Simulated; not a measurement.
# BaY2NiO5, PBE +U: a self-consistent calculation at fixed positions

Program: an electronic-structure code (development build), plane waves with its own PAW datasets. The cell matches entry 1546944 of the Crystallography Open Database, at 0.995 times its volume per atom.

## Input

Lengths are in Å, energies in eV and positions fractional. Keys for the starting density, mixing and convergence are left out.

```yaml
crystal:
  lattice:
    - [-1.87710997, 2.87530724, 5.65129386]
    - [1.87710997, -2.87530724, 5.65129386]
    - [1.87710997, 2.87530724, -5.65129386]
  atoms:
    - { symbol: Ba, position: [0.5, 0.0, 0.5] }
    - { symbol: "Y", position: [0.2027, 0.2027, 0.0] }
    - { symbol: "Y", position: [0.7973, 0.7973, 0.0] }
    - { symbol: Ni, position: [0.0, 0.5, 0.5], spin: 2.0 }
    - { symbol: O, position: [0.3895, 0.6487, 0.7408] }
    - { symbol: O, position: [0.9079, 0.6487, 0.2592] }
    - { symbol: O, position: [0.6105, 0.3513, 0.2592] }
    - { symbol: O, position: [0.0921, 0.3513, 0.7408] }
    - { symbol: O, position: [0.0, 0.0, 0.0] }
kpoints:
  mp_grid: { grid: [4, 5, 6], shift: [0.5, 0.0, 0.5] }
magnetization:
  spin_polarized: true
scf:
  occupations: { method: fermi_dirac }
  lower_state_search: "off"
hamiltonian:
  pseudopotentials: { kind: paw }
  xc: pbe
  hubbard:
    projectors: all-electron-ortho-atomic
    sites: [{ species: Ni, l: d, u_eff: 1.25 }]
basis:
  ecutwfc: 420
```

## Result

- Free energy: -22335.2633 eV per cell, -2481.6959 eV per atom (its zero depends on the PAW datasets)
- Energy extrapolated to zero smearing: -22335.2611 eV per cell
- Valence electrons: 80
- k-points at the start of the run: 60
- Spin: collinear
- Total spin moment of the cell: about 2.0 μB

Electrons near each atom are the smooth valence density's integral over a sphere (radii in Å: Ba 1.40, Y 1.40, Ni 1.38, O 0.95). The spheres may overlap, only waves up to 11 Å⁻¹ are summed, and the values aren't ionic charges. The spin moments are the program's own, from other spheres that don't overlap.

| Atom | Electrons | Spin moment, μB |
|---|---|---|
| Ba 1 | 7.36 | 0.00 |
| Y 2 | 9.06 | 0.01 |
| Y 3 | 9.06 | 0.01 |
| Ni 4 | 18.05 | 1.51 |
| O 5 | 5.68 | 0.07 |
| O 6 | 5.68 | 0.07 |
| O 7 | 5.68 | 0.07 |
| O 8 | 5.68 | 0.07 |
| O 9 | 5.81 | 0.08 |

Eigenvalues of the Hubbard occupation matrices (spin up; spin down):

- Ni 4 3d: 0.98 0.98 0.99 1.00 1.00; 0.22 0.25 0.98 0.98 0.99

Long-wave Fourier components of the smooth valence density, as its integral over the cell times exp(-iG·r), in electrons:

| h k l | d, Å | Re | Im |
|---|---|---|---|
| 1 1 -1 | 5.651 | 8.33 | 0.00 |
| 0 1 -1 | 5.125 | 20.5 | 0.00 |
| 1 0 0 | 5.125 | 20.5 | 0.00 |
| 1 0 -1 | 3.563 | -13.2 | 0.00 |
| 0 1 0 | 3.563 | -13.2 | 0.00 |
| 1 2 -2 | 3.151 | 4.97 | 0.00 |
| 2 1 -1 | 3.151 | 4.97 | 0.00 |
| 1 -1 0 | 3.144 | -2.61 | 0.00 |
| 0 0 1 | 3.144 | -2.61 | 0.00 |
| 1 -1 1 | 2.875 | 13.2 | 0.00 |
| 2 2 -2 | 2.826 | 9.75 | 0.00 |
| 1 1 -2 | 2.747 | -19.2 | 0.00 |
| 2 0 -1 | 2.747 | -19.2 | 0.00 |
| 0 2 -1 | 2.747 | -19.2 | 0.00 |

This state isn't known to be the ground state.
